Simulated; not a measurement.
# S2CuSc, PBE0: a self-consistent calculation at fixed positions

Program: an electronic-structure code (development build), plane waves with its own PAW datasets. The cell is strained, with displaced atoms. It was generated, and needn't be a real material.

## Input

Lengths are in Å, energies in eV and positions fractional. Keys for the starting density, mixing and convergence are left out.

```yaml
crystal:
  lattice:
    - [1.842947, 3.301283, -0.00857]
    - [-1.854093, 3.307718, -0.030883]
    - [0.036447, -0.037206, 6.152302]
  atoms:
    - { symbol: S, position: [0.351405, 0.310439, 0.757526], spin: 0.0 }
    - { symbol: S, position: [0.649479, 0.616354, 0.22036], spin: 0.0 }
    - { symbol: Cu, position: [0.351591, 0.355394, 0.406618], spin: 1.0 }
    - { symbol: Sc, position: [0.97301, 0.054162, 0.030006], spin: 0.0 }
kpoints:
  mp_grid: { grid: [3, 3, 2], shift: [0, 0, 0] }
magnetization:
  spin_polarized: true
scf:
  occupations: { method: cold, width: 0.0198 }
hamiltonian:
  pseudopotentials: { kind: paw }
  xc: pbe0
basis:
  ecutwfc: 420
```

## Result

The hybrid ran on the mesh above. Its free energy and density were then corrected to a 6×6×3 mesh, by adding the change that a PBE run showed between the two meshes.

- Free energy: -10570.4730 eV per cell, -2642.6182 eV per atom (its zero depends on the PAW datasets)
- Valence electrons: 42
- k-points at the start of the run: 10
- Spin: collinear, with every site's spin moment under 0.01 μB

Electrons near each atom are the smooth valence density's integral over a sphere (radii in Å: S 1.32, Cu 1.40, Sc 1.40). The spheres may overlap, only waves up to 11 Å⁻¹ are summed, and the values aren't ionic charges.

| Atom | Electrons |
|---|---|
| S 1 | 5.42 |
| S 2 | 5.75 |
| Cu 3 | 18.75 |
| Sc 4 | 9.73 |

Long-wave Fourier components of the smooth valence density, as the integral over the cell of the density times exp(-iG·r), in electrons:

| h k l | d, Å | Re | Im |
|---|---|---|---|
| 0 0 1 | 6.152 | -4.47 | -11.2 |
| 1 1 0 | 3.304 | 0.71 | 13.0 |
| 0 1 0 | 3.231 | -6.42 | -14.9 |
| 1 0 0 | 3.222 | -6.02 | -10.9 |
| 0 0 2 | 3.076 | 6.27 | 10.5 |
| 1 1 -1 | 2.926 | 6.17 | -12.9 |
| 1 1 1 | 2.897 | 11.9 | -13.0 |
| 0 1 -1 | 2.880 | 15.3 | 2.82 |
| 1 0 1 | 2.859 | 10.2 | 14.4 |
| 1 0 -1 | 2.849 | 14.8 | 7.22 |
| 0 1 1 | 2.841 | 9.49 | 12.3 |
| 1 1 -2 | 2.265 | 16.1 | 8.95 |
| 0 1 -2 | 2.246 | -6.44 | 3.48 |
| 1 1 2 | 2.238 | -8.32 | -0.81 |

This state isn't known to be the ground state.
